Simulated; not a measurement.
# F6CaPb, PBEsol: a self-consistent calculation at fixed positions

Program: an electronic-structure code (development build), plane waves with its own PAW datasets. The cell is strained, with displaced atoms. It was generated, and needn't be a real material.

## Input

Lengths are in Å, energies in eV and positions fractional. Keys for the starting density, mixing and convergence are left out.

```yaml
crystal:
  lattice:
    - [0.105038, 4.064699, 4.293018]
    - [4.35331, 0.129444, 4.268612]
    - [4.523369, 4.210351, -0.040614]
  atoms:
    - { symbol: F, position: [0.73297, 0.260391, 0.283196] }
    - { symbol: F, position: [0.252626, 0.735755, 0.261264] }
    - { symbol: F, position: [0.276625, 0.756972, 0.722671] }
    - { symbol: F, position: [0.750606, 0.228732, 0.775508] }
    - { symbol: F, position: [0.238568, 0.240201, 0.76446] }
    - { symbol: F, position: [0.758368, 0.715698, 0.265999] }
    - { symbol: Ca, position: [0.502841, 0.495998, 0.512914] }
    - { symbol: Pb, position: [0.002462, 0.992812, 0.008066] }
kpoints:
  mp_grid: { grid: [4, 4, 4], shift: [0.0, 0.0, 0.0] }
magnetization:
  spin_polarized: false
scf:
  occupations: { method: gaussian, width: 0.0987 }
  lower_state_search: "off"
hamiltonian:
  pseudopotentials: { kind: paw }
  xc: pbesol
basis:
  ecutwfc: 420
```

## Result

- Free energy: -18354.5542 eV per cell, -2294.3193 eV per atom (its zero depends on the PAW datasets)
- Energy extrapolated to zero smearing: -18354.5542 eV per cell
- Valence electrons: 66
- k-points at the start of the run: 36
- Spin: not polarised

Electrons near each atom are the smooth valence density's integral over a sphere (radii in Å: F 0.96, Ca 1.40, Pb 1.40). The spheres may overlap, only waves up to 11 Å⁻¹ are summed, and the values aren't ionic charges.

| Atom | Electrons |
|---|---|
| F 1 | 6.66 |
| F 2 | 6.70 |
| F 3 | 6.67 |
| F 4 | 6.73 |
| F 5 | 6.68 |
| F 6 | 6.67 |
| Ca 7 | 9.14 |
| Pb 8 | 12.02 |

Long-wave Fourier components of the smooth valence density, as its integral over the cell times exp(-iG·r), in electrons:

| h k l | d, Å | Re | Im |
|---|---|---|---|
| 0 0 1 | 5.040 | 0.81 | 0.04 |
| 1 1 1 | 4.979 | 2.03 | 0.41 |
| 1 0 0 | 4.811 | 1.65 | 0.05 |
| 0 1 0 | 4.778 | 1.84 | 0.19 |
| 0 1 1 | 4.378 | 29.6 | 0.96 |
| 1 1 0 | 4.301 | 29.2 | -1.33 |
| 1 0 1 | 4.066 | 28.6 | -1.42 |
| 1 0 -1 | 3.091 | 2.71 | 0.76 |
| 1 1 2 | 3.081 | 2.59 | 0.83 |
| 1 2 1 | 3.046 | 2.42 | 0.61 |
| 0 1 -1 | 2.959 | 2.40 | -4.06 |
| 2 1 1 | 2.950 | 1.89 | -2.64 |
| 1 -1 0 | 2.887 | 1.85 | -0.99 |
| 0 1 2 | 2.680 | 6.80 | -0.15 |

This state isn't known to be the ground state.
